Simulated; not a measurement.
# Tl3S3As, r2SCAN: a self-consistent calculation at fixed positions

Program: an electronic-structure code (development build), plane waves with its own PAW datasets. The cell is a known structure type with other elements put in, at an estimated volume. It was generated, and needn't be a real material.

## Input

Lengths are in Å, energies in eV and positions fractional. Keys for the starting density, mixing and convergence are left out.

```yaml
crystal:
  lattice:
    - [4.825294, 2.785881, 2.312103]
    - [-4.825294, 2.785881, 2.312103]
    - [0.0, -5.571772, 2.312103]
  atoms:
    - { symbol: Tl, position: [0.2052, 0.2052, 0.5896] }
    - { symbol: Tl, position: [0.5896, 0.2052, 0.2052] }
    - { symbol: Tl, position: [0.2052, 0.5896, 0.2052] }
    - { symbol: S, position: [0.6532, 0.6532, 0.0376] }
    - { symbol: S, position: [0.0376, 0.6532, 0.6532] }
    - { symbol: S, position: [0.6532, 0.0376, 0.6532] }
    - { symbol: As, position: [0.745, 0.745, 0.745] }
kpoints:
  mp_grid: { grid: [4, 4, 4], shift: [0.0, 0.0, 0.0] }
magnetization:
  spin_polarized: false
scf:
  occupations: { method: fermi_dirac, width: 0.0289 }
  lower_state_search: "off"
hamiltonian:
  pseudopotentials: { kind: paw }
  xc: r2scan
basis:
  ecutwfc: 500
```

## Result

- Free energy: -41958.8023 eV per cell, -5994.1146 eV per atom (its zero depends on the PAW datasets)
- Energy extrapolated to zero smearing: -41958.8008 eV per cell
- Valence electrons: 72
- k-points at the start of the run: 13
- Spin: not polarised

Electrons near each atom are the smooth valence density's integral over a sphere (radii in Å: Tl 1.40, S 1.32, As 1.40). The spheres may overlap, only waves up to 11 Å⁻¹ are summed, and the values aren't ionic charges.

| Atom | Electrons |
|---|---|
| Tl 1 | 11.17 |
| Tl 2 | 11.17 |
| Tl 3 | 11.17 |
| S 4 | 5.34 |
| S 5 | 5.34 |
| S 6 | 5.34 |
| As 7 | 14.50 |

Long-wave Fourier components of the smooth valence density, as its integral over the cell times exp(-iG·r), in electrons:

| h k l | d, Å | Re | Im |
|---|---|---|---|
| 0 0 1 | 5.338 | -4.24 | 5.14 |
| 0 1 0 | 5.338 | -4.24 | 5.14 |
| 1 0 0 | 5.338 | -4.24 | 5.14 |
| 0 1 -1 | 4.825 | 5.39 | 0.00 |
| 1 0 -1 | 4.825 | 5.39 | 0.00 |
| 1 -1 0 | 4.825 | 5.39 | 0.00 |
| 1 1 -1 | 3.579 | -4.60 | 22.0 |
| 1 -1 1 | 3.579 | -4.60 | 22.0 |
| 1 -1 -1 | 3.579 | -4.60 | -22.0 |
| 0 1 1 | 3.203 | -15.6 | 12.2 |
| 1 0 1 | 3.203 | -15.6 | 12.2 |
| 1 1 0 | 3.203 | -15.6 | 12.2 |
| 0 1 -2 | 2.875 | 6.99 | -8.73 |
| 0 2 -1 | 2.875 | 6.99 | 8.73 |

This state isn't known to be the ground state.
